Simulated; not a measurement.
# O2Am2I2, a composed functional: a self-consistent calculation at fixed positions

Program: an electronic-structure code (development build), plane waves with its own PAW datasets. The cell is a known structure type with other elements put in, at an estimated volume. It was generated, and needn't be a real material.

## Input

Lengths are in Å, energies in eV and positions fractional. Keys for the starting density, mixing and convergence are left out.

```yaml
crystal:
  lattice:
    - [4.08728, 0.0, 0.0]
    - [0.0, 4.08728, 0.0]
    - [0.0, 0.0, 9.27533]
  atoms:
    - { symbol: O, position: [0.0, 0.0, 0.0], spin: 0.0 }
    - { symbol: O, position: [0.5, 0.5, 0.0], spin: 0.0 }
    - { symbol: Am, position: [0.0, 0.5, 0.1311], spin: 6.0 }
    - { symbol: Am, position: [0.5, 0.0, 0.8689], spin: -6.0 }
    - { symbol: I, position: [0.0, 0.5, 0.6699], spin: 0.0 }
    - { symbol: I, position: [0.5, 0.0, 0.3301], spin: 0.0 }
kpoints:
  mp_grid: { grid: [3, 3, 1], shift: [0, 0, 0] }
magnetization:
  spin_polarized: true
scf:
  occupations: { method: gaussian, width: 0.0135 }
hamiltonian:
  pseudopotentials: { kind: paw }
  xc: { preset: r2scan0, exx: 0.138 }
basis:
  ecutwfc: 500
```

## Result

The hybrid ran on the mesh above. Its free energy and density were then corrected to a 5×5×2 mesh, by adding the change that an r2SCAN run showed between the two meshes.

- Free energy: -47438.2438 eV per cell, -7906.3740 eV per atom (its zero depends on the PAW datasets)
- Valence electrons: 80
- k-points at the start of the run: 3
- Spin: collinear
- Total spin moment of the cell: about 0.0 μB

Electrons near each atom are the smooth valence density's integral over a sphere (radii in Å: O 0.95, Am 1.40, I 1.40). The spheres may overlap, only waves up to 11 Å⁻¹ are summed, and the values aren't ionic charges. The spin moments are the program's own, from other spheres that don't overlap.

| Atom | Electrons | Spin moment, μB |
|---|---|---|
| O 1 | 5.74 | 0.00 |
| O 2 | 5.74 | 0.00 |
| Am 3 | 14.23 | 5.49 |
| Am 4 | 14.23 | -5.49 |
| I 5 | 15.15 | 0.02 |
| I 6 | 15.15 | -0.02 |

Long-wave Fourier components of the smooth valence density, as the integral over the cell of the density times exp(-iG·r), in electrons:

| h k l | d, Å | Re | Im |
|---|---|---|---|
| 0 0 1 | 9.275 | 17.4 | 0.00 |
| 0 0 2 | 4.638 | -5.20 | 0.00 |
| 0 1 1 | 3.740 | 0.00 | -5.58 |
| 0 1 -1 | 3.740 | 0.00 | 5.58 |
| 1 0 1 | 3.740 | 0.00 | 5.58 |
| 1 0 -1 | 3.740 | 0.00 | -5.58 |
| 0 0 3 | 3.092 | 16.0 | 0.00 |
| 0 1 2 | 3.066 | 0.00 | 35.0 |
| 0 1 -2 | 3.066 | 0.00 | -35.0 |
| 1 0 2 | 3.066 | 0.00 | -35.0 |
| 1 0 -2 | 3.066 | 0.00 | 35.0 |
| 1 1 0 | 2.890 | -27.1 | 0.00 |
| 1 -1 0 | 2.890 | -27.1 | 0.00 |
| 1 1 1 | 2.759 | 7.02 | 0.00 |

This state isn't known to be the ground state. The atoms' spin moments are those before the correction to the finer mesh. An open f shell has many self-consistent states, and a run often ends in a higher one.
